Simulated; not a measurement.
# Mo8Se8Te7OGa2, r2SCAN: a self-consistent calculation at fixed positions

Program: an electronic-structure code (development build), plane waves with its own PAW datasets. The cell is a crystal's, with a point defect. It was generated, and needn't be a real material.

## Input

Lengths are in Å, energies in eV and positions fractional. Keys for the starting density, mixing and convergence are left out.

```yaml
crystal:
  lattice:
    - [-5.225361, 0.060856, 5.20233]
    - [5.391496, -0.055293, 5.368466]
    - [-0.116149, 10.581454, 0.005562]
  atoms:
    - { symbol: Mo, position: [0.002783, 0.823427, 0.382304] }
    - { symbol: Mo, position: [0.495107, 0.335476, 0.905208] }
    - { symbol: Mo, position: [0.161761, 0.01349, 0.594363] }
    - { symbol: Mo, position: [0.68818, 0.483871, 0.094761] }
    - { symbol: Mo, position: [0.325937, 0.49294, 0.067683] }
    - { symbol: Mo, position: [0.781104, 0.005334, 0.563484] }
    - { symbol: Mo, position: [0.020499, 0.179891, 0.401767] }
    - { symbol: Mo, position: [0.526448, 0.722201, 0.912237] }
    - { symbol: Se, position: [0.000698, 0.281699, 0.621614] }
    - { symbol: Se, position: [0.522896, 0.777254, 0.130147] }
    - { symbol: Se, position: [0.219314, 0.499077, 0.846954] }
    - { symbol: Se, position: [0.716387, 0.959595, 0.36502] }
    - { symbol: Se, position: [0.272415, 0.053241, 0.37] }
    - { symbol: Se, position: [0.779226, 0.482381, 0.880856] }
    - { symbol: Se, position: [0.963919, 0.732633, 0.617632] }
    - { symbol: Se, position: [0.47956, 0.215123, 0.133342] }
    - { symbol: Te, position: [0.96828, 0.306703, 0.147098] }
    - { symbol: Te, position: [0.492411, 0.725607, 0.621169] }
    - { symbol: Te, position: [0.268074, 0.518491, 0.343036] }
    - { symbol: O, position: [0.713672, 0.923296, 0.873064] }
    - { symbol: Te, position: [0.234094, 0.991907, 0.883995] }
    - { symbol: Te, position: [0.776529, 0.501396, 0.327532] }
    - { symbol: Te, position: [0.951112, 0.708191, 0.104887] }
    - { symbol: Te, position: [0.488172, 0.250897, 0.635067] }
    - { symbol: Ga, position: [0.969975, 0.002885, 0.00619] }
    - { symbol: Ga, position: [0.463998, 0.521765, 0.487986] }
kpoints:
  mp_grid: { grid: [3, 3, 2], shift: [0.0, 0.5, 0.5] }
magnetization:
  spin_polarized: false
scf:
  occupations: { method: methfessel_paxton, width: 0.0307 }
  lower_state_search: "off"
hamiltonian:
  pseudopotentials: { kind: paw }
  xc: r2scan
basis:
  ecutwfc: 500
```

## Result

- Free energy: -140676.8606 eV per cell, -5410.6485 eV per atom (its zero depends on the PAW datasets)
- Energy extrapolated to zero smearing: -140676.8612 eV per cell
- Valence electrons: 384
- k-points at the start of the run: 9
- Spin: not polarised

Electrons near each atom are the smooth valence density's integral over a sphere (radii in Å: Mo 1.40, Se 1.40, Te 1.40, O 0.95, Ga 1.40). The spheres may overlap, only waves up to 11 Å⁻¹ are summed, and the values aren't ionic charges.

| Atom | Electrons |
|---|---|
| Mo 1 | 12.69 |
| Mo 2 | 12.88 |
| Mo 3 | 12.71 |
| Mo 4 | 13.28 |
| Mo 5 | 12.83 |
| Mo 6 | 12.84 |
| Mo 7 | 13.09 |
| Mo 8 | 12.61 |
| Se 9 | 15.23 |
| Se 10 | 15.23 |
| Se 11 | 15.12 |
| Se 12 | 15.50 |
| Se 13 | 15.56 |
| Se 14 | 15.34 |
| Se 15 | 15.09 |
| Se 16 | 15.13 |
| Te 17 | 14.33 |
| Te 18 | 14.45 |
| Te 19 | 14.44 |
| O 20 | 5.47 |
| Te 21 | 14.23 |
| Te 22 | 14.29 |
| Te 23 | 14.33 |
| Te 24 | 14.19 |
| Ga 25 | 12.15 |
| Ga 26 | 13.08 |

Long-wave Fourier components of the smooth valence density, as its integral over the cell times exp(-iG·r), in electrons:

| h k l | d, Å | Re | Im |
|---|---|---|---|
| 0 0 1 | 10.579 | -0.78 | -16.6 |
| 0 1 0 | 7.608 | -17.9 | 2.55 |
| 1 0 0 | 7.373 | -1.02 | 1.49 |
| 0 1 -1 | 6.220 | -38.8 | -0.80 |
| 0 1 1 | 6.134 | -41.1 | 7.30 |
| 1 0 1 | 6.096 | -14.5 | -2.98 |
| 1 0 -1 | 6.003 | -39.9 | 15.2 |
| 1 -1 0 | 5.306 | 50.0 | -1.47 |
| 0 0 2 | 5.290 | 41.0 | -5.09 |
| 1 1 0 | 5.283 | 13.4 | -9.42 |
| 1 -1 1 | 4.785 | -7.50 | -14.8 |
| 1 1 1 | 4.730 | -3.66 | 0.32 |
| 1 1 -1 | 4.724 | -4.70 | -16.1 |
| 1 -1 -1 | 4.701 | -10.3 | -16.7 |

This state isn't known to be the ground state.
